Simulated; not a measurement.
# Na2HgPr, PBE: a self-consistent calculation at fixed positions

Program: an electronic-structure code (development build), plane waves with its own PAW datasets. The cell is a known structure type with other elements put in, then strained and with its atoms displaced. It was generated, and needn't be a real material.

## Input

Lengths are in Å, energies in eV and positions fractional. Keys for the starting density, mixing and convergence are left out.

```yaml
crystal:
  lattice:
    - [-4.8e-05, 3.709072, 3.644484]
    - [3.678558, -0.002502, 3.646938]
    - [3.732629, 3.765597, -0.056573]
  atoms:
    - { symbol: Na, position: [0.54794, 0.491402, 0.540354] }
    - { symbol: Hg, position: [0.758332, 0.646103, 0.714173] }
    - { symbol: Pr, position: [0.964847, 0.054216, 0.074864] }
    - { symbol: Na, position: [0.23807, 0.304861, 0.217709] }
kpoints:
  mp_grid: { grid: [4, 4, 4], shift: [0.5, 0.5, 0.5] }
magnetization:
  spin_polarized: false
scf:
  occupations: { method: fermi_dirac }
  lower_state_search: "off"
hamiltonian:
  pseudopotentials: { kind: paw }
  xc: pbe
basis:
  ecutwfc: 420
```

## Result

- Free energy: -23717.9692 eV per cell, -5929.4923 eV per atom (its zero depends on the PAW datasets)
- Energy extrapolated to zero smearing: -23717.6823 eV per cell
- Valence electrons: 51
- k-points at the start of the run: 32
- Spin: not polarised

Electrons near each atom are the smooth valence density's integral over a sphere (radii in Å: Na 1.40, Hg 1.40, Pr 1.40). The spheres may overlap, only waves up to 11 Å⁻¹ are summed, and the values aren't ionic charges.

| Atom | Electrons |
|---|---|
| Na 1 | 8.66 |
| Hg 2 | 18.81 |
| Pr 3 | 10.55 |
| Na 4 | 8.47 |

Long-wave Fourier components of the smooth valence density, as its integral over the cell times exp(-iG·r), in electrons:

| h k l | d, Å | Re | Im |
|---|---|---|---|
| 0 0 1 | 4.343 | -1.94 | 6.18 |
| 0 1 0 | 4.260 | -11.9 | 2.27 |
| 1 0 0 | 4.257 | 2.18 | 12.2 |
| 1 1 1 | 4.255 | 12.3 | -4.10 |
| 1 0 1 | 3.738 | -8.17 | -10.0 |
| 0 1 1 | 3.705 | -4.36 | -16.8 |
| 1 1 0 | 3.673 | -4.80 | -8.87 |
| 1 1 2 | 2.651 | 18.5 | 2.03 |
| 0 1 -1 | 2.641 | 25.8 | 3.80 |
| 1 0 -1 | 2.628 | 26.5 | -1.13 |
| 1 -1 0 | 2.613 | 23.6 | -4.29 |
| 2 1 1 | 2.600 | 22.5 | 1.50 |
| 1 2 1 | 2.590 | 14.8 | 1.93 |
| 1 0 2 | 2.271 | -0.50 | -1.47 |

This state isn't known to be the ground state.
